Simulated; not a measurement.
# Pd3Cm, PBE: a self-consistent calculation at fixed positions

Program: an electronic-structure code (development build), plane waves with its own PAW datasets. The cell matches entry 1524326 of the Crystallography Open Database, at 1.000 times its volume per atom.

## Input

Lengths are in Å, energies in eV and positions fractional. Keys for the starting density, mixing and convergence are left out.

```yaml
crystal:
  lattice:
    - [4.147678, 0.0, 0.0]
    - [0.0, 4.147678, 0.0]
    - [0.0, 0.0, 4.147678]
  atoms:
    - { symbol: Pd, position: [0.0, 0.5, 0.5] }
    - { symbol: Pd, position: [0.5, 0.0, 0.5] }
    - { symbol: Pd, position: [0.5, 0.5, 0.0] }
    - { symbol: Cm, position: [0.0, 0.0, 0.0] }
kpoints:
  mp_grid: { grid: [4, 4, 4], shift: [0.0, 0.0, 0.0] }
magnetization:
  spin_polarized: false
scf:
  occupations: { method: fermi_dirac }
  lower_state_search: "off"
hamiltonian:
  pseudopotentials: { kind: paw }
  xc: pbe
basis:
  ecutwfc: 420
```

## Result

- Free energy: -37111.1733 eV per cell, -9277.7933 eV per atom (its zero depends on the PAW datasets)
- Energy extrapolated to zero smearing: -37110.7814 eV per cell
- Valence electrons: 72
- k-points at the start of the run: 10
- Spin: not polarised

Electrons near each atom are the smooth valence density's integral over a sphere (radii in Å: Pd 1.40, Cm 1.40). The spheres may overlap, only waves up to 11 Å⁻¹ are summed, and the values aren't ionic charges.

| Atom | Electrons |
|---|---|
| Pd 1 | 17.29 |
| Pd 2 | 17.29 |
| Pd 3 | 17.29 |
| Cm 4 | 15.58 |

Long-wave Fourier components of the smooth valence density, as its integral over the cell times exp(-iG·r), in electrons:

| h k l | d, Å | Re | Im |
|---|---|---|---|
| 0 0 1 | 4.148 | -1.67 | 0.00 |
| 0 1 0 | 4.148 | -1.67 | 0.00 |
| 1 0 0 | 4.148 | -1.67 | 0.00 |
| 0 1 1 | 2.933 | -2.06 | 0.00 |
| 0 1 -1 | 2.933 | -2.06 | 0.00 |
| 1 0 1 | 2.933 | -2.06 | 0.00 |
| 1 0 -1 | 2.933 | -2.06 | 0.00 |
| 1 1 0 | 2.933 | -2.06 | 0.00 |
| 1 -1 0 | 2.933 | -2.06 | 0.00 |
| 1 1 1 | 2.395 | 35.4 | 0.00 |
| 1 1 -1 | 2.395 | 35.4 | 0.00 |
| 1 -1 1 | 2.395 | 35.4 | 0.00 |
| 1 -1 -1 | 2.395 | 35.4 | 0.00 |
| 0 0 2 | 2.074 | 29.2 | 0.00 |

This state isn't known to be the ground state.
